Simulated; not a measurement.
# Li2Be2B2O6, PBE: a self-consistent calculation at fixed positions

Program: an electronic-structure code (development build), plane waves with its own PAW datasets. The cell is disordered. It was generated, and needn't be a real material.

## Input

Lengths are in Å, energies in eV and positions fractional. Keys for the starting density, mixing and convergence are left out.

```yaml
crystal:
  lattice:
    - [4.21842, 0.06708, 0.419876]
    - [-0.944197, 4.655166, -0.230724]
    - [-0.17783, 0.237275, 5.182005]
  atoms:
    - { symbol: Li, position: [0.615488, 0.424542, 0.824552] }
    - { symbol: Li, position: [0.879333, 0.867706, 0.079884] }
    - { symbol: Be, position: [0.38822, 0.451068, 0.416166] }
    - { symbol: Be, position: [0.936862, 0.603707, 0.450802] }
    - { symbol: B, position: [0.201344, 0.673086, 0.776199] }
    - { symbol: B, position: [0.069478, 0.05589, 0.45469] }
    - { symbol: O, position: [0.737934, 0.322959, 0.204325] }
    - { symbol: O, position: [0.219055, 0.075432, 0.78158] }
    - { symbol: O, position: [0.649196, 0.139319, 0.494585] }
    - { symbol: O, position: [0.418043, 0.999785, 0.182226] }
    - { symbol: O, position: [0.580609, 0.948576, 0.781923] }
    - { symbol: O, position: [0.166787, 0.304886, 0.070678] }
kpoints:
  mp_grid: { grid: [4, 4, 4], shift: [0.5, 0.5, 0.5] }
magnetization:
  spin_polarized: false
scf:
  occupations: { method: methfessel_paxton, width: 0.0919 }
  lower_state_search: "off"
hamiltonian:
  pseudopotentials: { kind: paw }
  xc: pbe
basis:
  ecutwfc: 420
```

## Result

- Free energy: -4288.5989 eV per cell, -357.3832 eV per atom (its zero depends on the PAW datasets)
- Energy extrapolated to zero smearing: -4288.5979 eV per cell
- Valence electrons: 52
- k-points at the start of the run: 32
- Spin: not polarised

Electrons near each atom are the smooth valence density's integral over a sphere (radii in Å: Li 1.40, Be 1.31, B 1.15, O 0.95). The spheres may overlap, only waves up to 11 Å⁻¹ are summed, and the values aren't ionic charges.

| Atom | Electrons |
|---|---|
| Li 1 | 3.17 |
| Li 2 | 3.17 |
| Be 3 | 1.95 |
| Be 4 | 2.01 |
| B 5 | 2.40 |
| B 6 | 2.47 |
| O 7 | 5.52 |
| O 8 | 5.51 |
| O 9 | 5.50 |
| O 10 | 5.40 |
| O 11 | 5.48 |
| O 12 | 5.38 |

Long-wave Fourier components of the smooth valence density, as its integral over the cell times exp(-iG·r), in electrons:

| h k l | d, Å | Re | Im |
|---|---|---|---|
| 0 0 1 | 5.179 | 4.54 | -0.53 |
| 0 1 0 | 4.671 | 12.6 | -12.2 |
| 1 0 0 | 4.156 | -6.17 | -0.17 |
| 0 1 1 | 3.496 | -6.59 | 3.25 |
| 0 1 -1 | 3.442 | 3.99 | -4.26 |
| 1 -1 0 | 3.442 | -6.94 | -3.24 |
| 1 0 1 | 3.353 | 5.05 | -6.84 |
| 1 0 -1 | 3.140 | -1.69 | -3.23 |
| 1 -1 1 | 2.927 | 3.26 | 4.41 |
| 1 1 0 | 2.851 | -5.14 | -1.56 |
| 1 -1 -1 | 2.810 | 5.65 | -3.12 |
| 0 0 2 | 2.589 | -6.32 | -3.73 |
| 1 1 1 | 2.558 | -5.17 | -6.11 |
| 1 1 -1 | 2.441 | -5.03 | -2.73 |

This state isn't known to be the ground state.
